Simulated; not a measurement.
# Ag2Sc2O4, a composed functional: a self-consistent calculation at fixed positions

Program: an electronic-structure code (development build), plane waves with its own PAW datasets. The cell is a slab in vacuum. It was generated, and needn't be a real material.

## Input

Lengths are in Å, energies in eV and positions fractional. Keys for the starting density, mixing and convergence are left out.

```yaml
crystal:
  lattice:
    - [12.766539, 0.0, 0.0]
    - [0.400203, 3.194173, 0.0]
    - [0.0, 0.0, 19.0505938]
  atoms:
    - { symbol: Ag, position: [0.783856, 0.675489, 0.52931938] }
    - { symbol: Ag, position: [0.270647, 0.916438, 0.50526782] }
    - { symbol: Sc, position: [0.003804, 0.052909, 0.44618032] }
    - { symbol: Sc, position: [0.526541, 0.297889, 0.5191481] }
    - { symbol: O, position: [0.942784, 0.578411, 0.50545033] }
    - { symbol: O, position: [0.436309, 0.854118, 0.48289741] }
    - { symbol: O, position: [0.621746, 0.749462, 0.55381968] }
    - { symbol: O, position: [0.116881, 0.988972, 0.52946002] }
kpoints:
  mp_grid: { grid: [2, 6, 1], shift: [0.5, 0.0, 0.0] }
magnetization:
  spin_polarized: false
scf:
  occupations: { method: methfessel_paxton, width: 0.0538 }
  lower_state_search: "off"
hamiltonian:
  pseudopotentials: { kind: paw }
  xc: { exchange: r2scan, correlation: pbesol }
efield:
  axis: 3
  dipole_correction: true
basis:
  ecutwfc: 500
```

## Result

- Free energy: -21792.2928 eV per cell, -2724.0366 eV per atom (its zero depends on the PAW datasets)
- Energy extrapolated to zero smearing: -21792.2918 eV per cell
- Valence electrons: 84
- k-points at the start of the run: 6
- Spin: not polarised

Electrons near each atom are the smooth valence density's integral over a sphere (radii in Å: Ag 1.40, Sc 1.40, O 0.95). The spheres may overlap, only waves up to 11 Å⁻¹ are summed, and the values aren't ionic charges.

| Atom | Electrons |
|---|---|
| Ag 1 | 18.05 |
| Ag 2 | 18.06 |
| Sc 3 | 9.56 |
| Sc 4 | 9.66 |
| O 5 | 5.63 |
| O 6 | 5.69 |
| O 7 | 5.68 |
| O 8 | 5.51 |

Long-wave Fourier components of the smooth valence density, as the integral over the cell of the density times exp(-iG·r), in electrons:

| h k l | d, Å | Re | Im |
|---|---|---|---|
| 0 0 1 | 19.051 | -81.5 | 4.56 |
| 1 0 0 | 12.668 | 1.88 | 1.07 |
| 1 0 1 | 10.548 | -5.44 | -4.23 |
| 1 0 -1 | 10.548 | 2.47 | 3.02 |
| 0 0 2 | 9.525 | 74.6 | -8.96 |
| 1 0 2 | 7.613 | 7.86 | 5.71 |
| 1 0 -2 | 7.613 | -6.96 | -7.10 |
| 0 0 3 | 6.350 | -64.5 | 12.9 |
| 2 0 0 | 6.334 | -5.12 | 4.33 |
| 2 0 1 | 6.010 | 7.73 | -10.0 |
| 2 0 -1 | 6.010 | 3.16 | 0.74 |
| 1 0 3 | 5.677 | -9.07 | -5.27 |
| 1 0 -3 | 5.677 | 10.8 | 10.4 |
| 2 0 2 | 5.274 | -10.5 | 15.5 |

This state isn't known to be the ground state.
